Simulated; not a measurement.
# Rh4C8Ce4, PBE: a self-consistent calculation at fixed positions

Program: an electronic-structure code (development build), plane waves with its own PAW datasets. The cell is strained, with displaced atoms. It was generated, and needn't be a real material.

## Input

Lengths are in Å, energies in eV and positions fractional. Keys for the starting density, mixing and convergence are left out.

```yaml
crystal:
  lattice:
    - [3.833787, -0.006567, 0.011559]
    - [-0.006567, 3.849655, 0.002016]
    - [0.044948, 0.00784, 14.9761]
  atoms:
    - { symbol: Rh, position: [0.16691, 0.1601, 0.585065] }
    - { symbol: Rh, position: [0.856804, 0.15149, 0.348173] }
    - { symbol: Rh, position: [0.832739, 0.851511, 0.094047] }
    - { symbol: Rh, position: [0.149593, 0.843981, 0.842224] }
    - { symbol: C, position: [0.130521, 0.138156, 0.454224] }
    - { symbol: C, position: [0.82795, 0.141597, 0.207387] }
    - { symbol: C, position: [0.870041, 0.839074, 0.961113] }
    - { symbol: C, position: [0.178294, 0.846623, 0.714372] }
    - { symbol: C, position: [0.146867, 0.640386, 0.642422] }
    - { symbol: C, position: [0.329204, 0.148284, 0.393011] }
    - { symbol: C, position: [0.877798, 0.311436, 0.139997] }
    - { symbol: C, position: [0.656283, 0.814667, 0.885289] }
    - { symbol: Ce, position: [0.337778, 0.32788, 0.999412] }
    - { symbol: Ce, position: [0.645833, 0.345212, 0.747525] }
    - { symbol: Ce, position: [0.648613, 0.651994, 0.503469] }
    - { symbol: Ce, position: [0.36596, 0.64623, 0.247925] }
kpoints:
  mp_grid: { grid: [5, 5, 2], shift: [0.5, 0.5, 0.0] }
magnetization:
  spin_polarized: false
scf:
  occupations: { method: fermi_dirac }
  lower_state_search: "off"
hamiltonian:
  pseudopotentials: { kind: paw }
  xc: pbe
basis:
  ecutwfc: 420
```

## Result

- Free energy: -53923.2060 eV per cell, -3370.2004 eV per atom (its zero depends on the PAW datasets)
- Energy extrapolated to zero smearing: -53922.8140 eV per cell
- Valence electrons: 148
- k-points at the start of the run: 26
- Spin: not polarised

Electrons near each atom are the smooth valence density's integral over a sphere (radii in Å: Rh 1.40, C 1.06, Ce 1.40). The spheres may overlap, only waves up to 11 Å⁻¹ are summed, and the values aren't ionic charges.

| Atom | Electrons |
|---|---|
| Rh 1 | 16.82 |
| Rh 2 | 17.00 |
| Rh 3 | 17.00 |
| Rh 4 | 17.04 |
| C 5 | 4.87 |
| C 6 | 4.63 |
| C 7 | 4.25 |
| C 8 | 4.36 |
| C 9 | 4.28 |
| C 10 | 4.73 |
| C 11 | 4.66 |
| C 12 | 4.23 |
| Ce 13 | 9.38 |
| Ce 14 | 9.40 |
| Ce 15 | 9.41 |
| Ce 16 | 9.37 |

Long-wave Fourier components of the smooth valence density, as its integral over the cell times exp(-iG·r), in electrons:

| h k l | d, Å | Re | Im |
|---|---|---|---|
| 0 0 1 | 14.976 | -0.91 | -0.09 |
| 0 0 2 | 7.488 | 1.71 | 0.26 |
| 0 0 3 | 4.992 | -3.05 | -1.61 |
| 0 1 0 | 3.850 | 21.2 | -0.81 |
| 1 0 0 | 3.834 | 19.9 | -0.76 |
| 0 0 4 | 3.744 | -13.4 | -22.5 |
| 0 1 1 | 3.729 | -7.89 | 20.7 |
| 0 1 -1 | 3.728 | 8.82 | 24.5 |
| 1 0 1 | 3.719 | 22.3 | 7.36 |
| 1 0 -1 | 3.709 | -22.3 | 8.99 |
| 0 1 2 | 3.425 | 2.03 | 3.90 |
| 0 1 -2 | 3.422 | 2.93 | -8.34 |
| 1 0 2 | 3.421 | 1.52 | -3.21 |
| 1 0 -2 | 3.404 | -0.39 | 1.66 |

This state isn't known to be the ground state.
